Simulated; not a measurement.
# RuIn, PBE: a self-consistent calculation at fixed positions

Program: an electronic-structure code (development build), plane waves with its own PAW datasets. The cell is a known structure type with other elements put in, then strained and with its atoms displaced. It was generated, and needn't be a real material.

## Input

Lengths are in Å, energies in eV and positions fractional. Keys for the starting density, mixing and convergence are left out.

```yaml
crystal:
  lattice:
    - [3.265199, -0.008452, 0.008601]
    - [-0.008452, 3.262253, -0.018874]
    - [0.008601, -0.018874, 3.235207]
  atoms:
    - { symbol: Ru, position: [0.493569, 0.510098, 0.496494] }
    - { symbol: In, position: [0.998774, 0.02772, 0.998128] }
kpoints:
  mp_grid: { grid: [6, 6, 6], shift: [0.0, 0.0, 0.0] }
magnetization:
  spin_polarized: false
scf:
  occupations: { method: fermi_dirac }
  lower_state_search: "off"
hamiltonian:
  pseudopotentials: { kind: paw }
  xc: pbe
basis:
  ecutwfc: 420
```

## Result

- Free energy: -11476.3148 eV per cell, -5738.1574 eV per atom (its zero depends on the PAW datasets)
- Energy extrapolated to zero smearing: -11476.2802 eV per cell
- Valence electrons: 29
- k-points at the start of the run: 112
- Spin: not polarised

Electrons near each atom are the smooth valence density's integral over a sphere (radii in Å: Ru 1.40, In 1.40). The spheres may overlap, only waves up to 11 Å⁻¹ are summed, and the values aren't ionic charges.

| Atom | Electrons |
|---|---|
| Ru 1 | 15.07 |
| In 2 | 11.66 |

Long-wave Fourier components of the smooth valence density, as its integral over the cell times exp(-iG·r), in electrons:

| h k l | d, Å | Re | Im |
|---|---|---|---|
| 1 0 0 | 3.265 | -2.30 | -0.36 |
| 0 1 0 | 3.262 | -2.41 | -0.75 |
| 0 0 1 | 3.235 | -2.29 | -0.13 |
| 1 -1 0 | 2.314 | 12.8 | 1.78 |
| 0 1 -1 | 2.310 | 12.8 | -1.67 |
| 1 0 1 | 2.304 | 12.9 | 0.56 |
| 1 1 0 | 2.302 | 12.8 | -1.11 |
| 1 0 -1 | 2.292 | 12.8 | 0.11 |
| 0 1 1 | 2.284 | 12.6 | -1.21 |
| 1 -1 1 | 1.893 | -0.94 | 0.18 |
| 1 1 -1 | 1.879 | -0.94 | -0.53 |
| 1 1 1 | 1.871 | -0.91 | -0.66 |
| 1 -1 -1 | 1.871 | -0.91 | 0.30 |
| 2 0 0 | 1.633 | 7.23 | 0.36 |

This state isn't known to be the ground state.
